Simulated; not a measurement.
# Ga7Hf4, RPBE: a self-consistent calculation at fixed positions

Program: an electronic-structure code (development build), plane waves with its own PAW datasets. The cell is a crystal's, with a point defect. It was generated, and needn't be a real material.

## Input

Lengths are in Å, energies in eV and positions fractional. Keys for the starting density, mixing and convergence are left out.

```yaml
crystal:
  lattice:
    - [-0.021829, 4.019228, 0.019682]
    - [3.971865, -0.021829, -0.037936]
    - [2.094311, 1.936808, -12.787497]
  atoms:
    - { symbol: Ga, position: [0.247368, 0.264334, 0.482231] }
    - { symbol: Ga, position: [0.481068, 0.011426, 0.000558] }
    - { symbol: Ga, position: [0.750941, 0.721825, 0.503774] }
    - { symbol: Ga, position: [0.413287, 0.466829, 0.174001] }
    - { symbol: Ga, position: [0.150607, 0.660412, 0.679297] }
    - { symbol: Ga, position: [0.343252, 0.858183, 0.318242] }
    - { symbol: Ga, position: [0.568897, 0.588149, 0.825037] }
    - { symbol: Hf, position: [0.034596, 0.063788, 0.860472] }
    - { symbol: Hf, position: [0.83679, 0.307836, 0.337629] }
    - { symbol: Hf, position: [0.721782, 0.191285, 0.651445] }
    - { symbol: Hf, position: [0.911977, 0.941408, 0.151759] }
kpoints:
  mp_grid: { grid: [5, 5, 2], shift: [0.0, 0.5, 0.5] }
magnetization:
  spin_polarized: false
scf:
  occupations: { method: methfessel_paxton, width: 0.0262 }
  lower_state_search: "off"
hamiltonian:
  pseudopotentials: { kind: paw }
  xc: rpbe
basis:
  ecutwfc: 420
```

## Result

- Free energy: -89458.2158 eV per cell, -8132.5651 eV per atom (its zero depends on the PAW datasets)
- Energy extrapolated to zero smearing: -89458.2158 eV per cell
- Valence electrons: 195
- k-points at the start of the run: 25
- Spin: not polarised

Electrons near each atom are the smooth valence density's integral over a sphere (radii in Å: Ga 1.40, Hf 1.40). The spheres may overlap, only waves up to 11 Å⁻¹ are summed, and the values aren't ionic charges.

| Atom | Electrons |
|---|---|
| Ga 1 | 12.14 |
| Ga 2 | 12.14 |
| Ga 3 | 12.16 |
| Ga 4 | 12.26 |
| Ga 5 | 12.20 |
| Ga 6 | 12.27 |
| Ga 7 | 12.18 |
| Hf 8 | 23.92 |
| Hf 9 | 24.08 |
| Hf 10 | 24.07 |
| Hf 11 | 23.96 |

Long-wave Fourier components of the smooth valence density, as its integral over the cell times exp(-iG·r), in electrons:

| h k l | d, Å | Re | Im |
|---|---|---|---|
| 0 0 1 | 12.776 | -8.80 | -3.34 |
| 0 0 2 | 6.388 | -24.1 | 1.32 |
| 0 0 3 | 4.259 | -7.82 | 6.11 |
| 1 0 0 | 3.976 | 16.0 | 24.4 |
| 1 0 1 | 3.964 | 0.28 | -12.4 |
| 0 1 1 | 3.935 | 28.9 | 15.0 |
| 0 1 0 | 3.913 | 27.1 | -19.1 |
| 1 0 -1 | 3.648 | -0.24 | -10.9 |
| 0 1 2 | 3.625 | 19.3 | -2.17 |
| 1 0 2 | 3.621 | 0.13 | 0.05 |
| 0 1 -1 | 3.574 | 22.8 | 11.9 |
| 0 0 4 | 3.194 | -37.9 | 4.21 |
| 1 0 -2 | 3.174 | -22.1 | -11.3 |
| 0 1 3 | 3.165 | 4.62 | -13.6 |

This state isn't known to be the ground state.
